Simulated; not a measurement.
# Cu4La4Pd2, r2SCAN0: a self-consistent calculation at fixed positions

Program: an electronic-structure code (development build), plane waves with its own PAW datasets. The cell is a known structure type with other elements put in, at an estimated volume. It was generated, and needn't be a real material.

## Input

Lengths are in Å, energies in eV and positions fractional. Keys for the starting density, mixing and convergence are left out.

```yaml
crystal:
  lattice:
    - [7.976638, 0.0, 0.0]
    - [0.0, 7.976638, 0.0]
    - [0.0, 0.0, 3.990987]
  atoms:
    - { symbol: Cu, position: [0.3805, 0.8805, 0.0] }
    - { symbol: Cu, position: [0.1195, 0.3805, 0.0] }
    - { symbol: Cu, position: [0.6195, 0.1195, 0.0] }
    - { symbol: Cu, position: [0.8805, 0.6195, 0.0] }
    - { symbol: La, position: [0.17368, 0.67368, 0.5] }
    - { symbol: La, position: [0.32632, 0.17368, 0.5] }
    - { symbol: La, position: [0.82632, 0.32632, 0.5] }
    - { symbol: La, position: [0.67368, 0.82632, 0.5] }
    - { symbol: Pd, position: [0.0, 0.0, 0.0] }
    - { symbol: Pd, position: [0.5, 0.5, 0.0] }
kpoints:
  mp_grid: { grid: [1, 1, 3], shift: [0, 0, 0] }
magnetization:
  spin_polarized: false
scf:
  occupations: { method: fermi_dirac }
hamiltonian:
  pseudopotentials: { kind: paw }
  xc: r2scan0
basis:
  ecutwfc: 500
```

## Result

The hybrid ran on the mesh above. Its free energy and density were then corrected to a 3×3×5 mesh, by adding the change that an r2SCAN run showed between the two meshes.

- Free energy: -65546.1538 eV per cell, -6554.6154 eV per atom (its zero depends on the PAW datasets)
- Valence electrons: 156
- k-points at the start of the run: 2
- Spin: not polarised

Electrons near each atom are the smooth valence density's integral over a sphere (radii in Å: Cu 1.40, La 1.40, Pd 1.40). The spheres may overlap, only waves up to 11 Å⁻¹ are summed, and the values aren't ionic charges.

| Atom | Electrons |
|---|---|
| Cu 1 | 18.48 |
| Cu 2 | 18.48 |
| Cu 3 | 18.48 |
| Cu 4 | 18.48 |
| La 5 | 8.11 |
| La 6 | 8.11 |
| La 7 | 8.11 |
| La 8 | 8.11 |
| Pd 9 | 17.10 |
| Pd 10 | 17.10 |

Long-wave Fourier components of the smooth valence density, as its integral over the cell times exp(-iG·r), in electrons:

| h k l | d, Å | Re | Im |
|---|---|---|---|
| 1 1 0 | 5.640 | -12.4 | 0.00 |
| 1 -1 0 | 5.640 | -12.4 | 0.00 |
| 0 0 1 | 3.991 | 70.1 | 0.00 |
| 0 2 0 | 3.988 | 19.4 | 0.00 |
| 2 0 0 | 3.988 | 19.4 | 0.00 |
| 1 2 0 | 3.567 | 28.0 | 0.00 |
| 1 -2 0 | 3.567 | -28.0 | 0.00 |
| 2 1 0 | 3.567 | -28.0 | 0.00 |
| 2 -1 0 | 3.567 | 28.0 | 0.00 |
| 1 1 1 | 3.258 | -3.62 | 0.00 |
| 1 1 -1 | 3.258 | -3.62 | 0.00 |
| 1 -1 1 | 3.258 | -3.62 | 0.00 |
| 1 -1 -1 | 3.258 | -3.62 | 0.00 |
| 0 2 1 | 2.821 | 34.3 | 0.00 |

This state isn't known to be the ground state.
